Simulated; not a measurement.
# HgRb2NaAs6, a composed functional: a self-consistent calculation at fixed positions

Program: an electronic-structure code (development build), plane waves with its own PAW datasets. The cell is a known structure type with other elements put in, at an estimated volume. It was generated, and needn't be a real material.

## Input

Lengths are in Å, energies in eV and positions fractional. Keys for the starting density, mixing and convergence are left out.

```yaml
crystal:
  lattice:
    - [0.0, 4.902195, 4.902195]
    - [4.902195, 0.0, 4.902195]
    - [4.902195, 4.902195, 0.0]
  atoms:
    - { symbol: Hg, position: [0.0, 0.0, 0.0] }
    - { symbol: Rb, position: [0.25, 0.25, 0.25] }
    - { symbol: Rb, position: [0.75, 0.75, 0.75] }
    - { symbol: Na, position: [0.5, 0.5, 0.5] }
    - { symbol: As, position: [0.76, 0.24, 0.24] }
    - { symbol: As, position: [0.24, 0.76, 0.24] }
    - { symbol: As, position: [0.24, 0.76, 0.76] }
    - { symbol: As, position: [0.76, 0.24, 0.76] }
    - { symbol: As, position: [0.24, 0.24, 0.76] }
    - { symbol: As, position: [0.76, 0.76, 0.24] }
kpoints:
  mp_grid: { grid: [3, 3, 3], shift: [0.0, 0.0, 0.0] }
magnetization:
  spin_polarized: false
scf:
  occupations: { method: cold, width: 0.0561 }
  lower_state_search: "off"
hamiltonian:
  pseudopotentials: { kind: paw }
  xc: { exchange: { b88: 0.69, rpw86: 0.31 }, correlation: lda }
basis:
  ecutwfc: 420
```

## Result

- Free energy: -51577.4617 eV per cell, -5157.7462 eV per atom (its zero depends on the PAW datasets)
- Energy extrapolated to zero smearing: -51577.4608 eV per cell
- Valence electrons: 137
- k-points at the start of the run: 4
- Spin: not polarised

Electrons near each atom are the smooth valence density's integral over a sphere (radii in Å: Hg 1.40, Rb 1.40, Na 1.40, As 1.40). The spheres may overlap, only waves up to 11 Å⁻¹ are summed, and the values aren't ionic charges.

| Atom | Electrons |
|---|---|
| Hg 1 | 19.52 |
| Rb 2 | 7.54 |
| Rb 3 | 7.54 |
| Na 4 | 8.80 |
| As 5 | 14.05 |
| As 6 | 14.05 |
| As 7 | 14.05 |
| As 8 | 14.05 |
| As 9 | 14.05 |
| As 10 | 14.05 |

Long-wave Fourier components of the smooth valence density, as its integral over the cell times exp(-iG·r), in electrons:

| h k l | d, Å | Re | Im |
|---|---|---|---|
| 0 0 1 | 5.661 | 14.1 | 0.00 |
| 0 1 0 | 5.661 | 14.1 | 0.00 |
| 1 0 0 | 5.661 | 14.1 | 0.00 |
| 1 1 1 | 5.661 | 14.1 | 0.00 |
| 0 1 1 | 4.902 | 36.7 | 0.00 |
| 1 0 1 | 4.902 | 36.7 | 0.00 |
| 1 1 0 | 4.902 | 36.7 | 0.00 |
| 0 1 -1 | 3.466 | 8.95 | 0.00 |
| 1 0 -1 | 3.466 | 8.95 | 0.00 |
| 1 1 2 | 3.466 | 8.95 | 0.00 |
| 1 2 1 | 3.466 | 8.95 | 0.00 |
| 1 -1 0 | 3.466 | 8.95 | 0.00 |
| 2 1 1 | 3.466 | 8.95 | 0.00 |
| 0 1 2 | 2.956 | 4.51 | 0.00 |

This state isn't known to be the ground state.
